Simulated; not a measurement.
# I, PBE: a self-consistent calculation at fixed positions

Program: an electronic-structure code (development build), plane waves with its own PAW datasets. The system is an isolated atom, molecule or cluster in a periodic box.

## Input

Lengths are in Å, energies in eV and positions fractional. Keys for the starting density, mixing and convergence are left out.

```yaml
crystal:
  lattice:
    - [10.930859, 0.0, 0.0]
    - [0.0, 10.162765, 0.0]
    - [0.0, 0.0, 10.199631]
  atoms:
    - { symbol: I, position: [0.724167, 0.749562, 0.734658] }
kpoints:
  mp_grid: { grid: [1, 1, 1], shift: [0.0, 0.0, 0.0] }
magnetization:
  spin_polarized: false
scf:
  occupations: { method: fermi_dirac, width: 0.1102 }
  lower_state_search: "off"
hamiltonian:
  pseudopotentials: { kind: paw }
  xc: pbe
basis:
  ecutwfc: 420
```

## Result

- Free energy: -7511.6990 eV per cell, -7511.6990 eV per atom (its zero depends on the PAW datasets)
- Energy extrapolated to zero smearing: -7511.5500 eV per cell
- Valence electrons: 17
- k-points at the start of the run: 1
- Spin: not polarised

Electrons near each atom are the smooth valence density's integral over a sphere (radii in Å: I 1.40). The spheres may overlap, only waves up to 11 Å⁻¹ are summed, and the values aren't ionic charges.

| Atom | Electrons |
|---|---|
| I 1 | 14.88 |

Long-wave Fourier components of the smooth valence density, as its integral over the cell times exp(-iG·r), in electrons:

| h k l | d, Å | Re | Im |
|---|---|---|---|
| 1 0 0 | 10.931 | -2.62 | 16.0 |
| 0 0 1 | 10.200 | -1.55 | 16.0 |
| 0 1 0 | 10.163 | -0.04 | 16.1 |
| 1 0 1 | 7.457 | -14.8 | -3.93 |
| 1 0 -1 | 7.457 | 15.3 | 1.01 |
| 1 1 0 | 7.443 | -15.1 | -2.52 |
| 1 -1 0 | 7.443 | 15.2 | 2.44 |
| 0 1 1 | 7.199 | -15.2 | -1.51 |
| 0 1 -1 | 7.199 | 15.2 | -1.43 |
| 1 1 1 | 6.012 | 3.77 | -14.1 |
| 1 1 -1 | 6.012 | -1.00 | 14.6 |
| 1 -1 1 | 6.012 | -3.70 | 14.1 |
| 1 -1 -1 | 6.012 | 0.92 | -14.6 |
| 2 0 0 | 5.465 | -13.4 | -4.52 |

This state isn't known to be the ground state.
